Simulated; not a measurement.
# Cl4Zn2, a composed functional: a self-consistent calculation at fixed positions

Program: an electronic-structure code (development build), plane waves with its own PAW datasets. The cell matches entry 1538449 of the Crystallography Open Database, at 1.033 times its volume per atom.

## Input

Lengths are in Å, energies in eV and positions fractional. Keys for the starting density, mixing and convergence are left out.

```yaml
crystal:
  lattice:
    - [-2.72847, 2.72847, 5.2213959]
    - [2.72847, -2.72847, 5.2213959]
    - [2.72847, 2.72847, -5.2213959]
  atoms:
    - { symbol: Cl, position: [0.375, 0.375, 0.5] }
    - { symbol: Cl, position: [0.625, 0.125, 0.0] }
    - { symbol: Cl, position: [0.875, 0.875, 0.5] }
    - { symbol: Cl, position: [0.125, 0.625, 0.0] }
    - { symbol: Zn, position: [0.0, 0.0, 0.0] }
    - { symbol: Zn, position: [0.75, 0.25, 0.5] }
kpoints:
  mp_grid: { grid: [4, 4, 5], shift: [0.0, 0.0, 0.5] }
magnetization:
  spin_polarized: false
scf:
  occupations: { method: fermi_dirac }
  lower_state_search: "off"
hamiltonian:
  pseudopotentials: { kind: paw }
  xc:
    exchange: { pbe: { weight: 1.0, kappa: 1.098, mu: 0.1919 } }
    correlation: pbesol
basis:
  ecutwfc: 420
```

## Result

- Free energy: -10948.4291 eV per cell, -1824.7382 eV per atom (its zero depends on the PAW datasets)
- Energy extrapolated to zero smearing: -10948.4291 eV per cell
- Valence electrons: 52
- k-points at the start of the run: 27
- Spin: not polarised

Electrons near each atom are the smooth valence density's integral over a sphere (radii in Å: Cl 1.28, Zn 1.40). The spheres may overlap, only waves up to 11 Å⁻¹ are summed, and the values aren't ionic charges.

| Atom | Electrons |
|---|---|
| Cl 1 | 6.23 |
| Cl 2 | 6.23 |
| Cl 3 | 6.23 |
| Cl 4 | 6.23 |
| Zn 5 | 11.29 |
| Zn 6 | 11.29 |

Long-wave Fourier components of the smooth valence density, as its integral over the cell times exp(-iG·r), in electrons:

| h k l | d, Å | Re | Im |
|---|---|---|---|
| 0 1 0 | 4.836 | 10.1 | -10.1 |
| 0 1 -1 | 4.836 | 10.1 | 10.1 |
| 1 0 0 | 4.836 | 10.1 | 10.1 |
| 1 0 -1 | 4.836 | 10.1 | -10.1 |
| 0 2 -1 | 3.103 | 17.1 | -14.7 |
| 1 1 0 | 3.103 | 17.1 | 14.7 |
| 1 1 -2 | 3.103 | 17.1 | 14.7 |
| 2 0 -1 | 3.103 | 17.1 | -14.7 |
| 1 2 -2 | 2.935 | 8.16 | -8.16 |
| 1 2 -1 | 2.935 | 8.16 | 8.16 |
| 2 1 -2 | 2.935 | 8.16 | 8.16 |
| 2 1 -1 | 2.935 | 8.16 | -8.16 |
| 1 -1 1 | 2.728 | 3.91 | 0.00 |
| 1 -1 -1 | 2.728 | 3.91 | 0.00 |

This state isn't known to be the ground state.
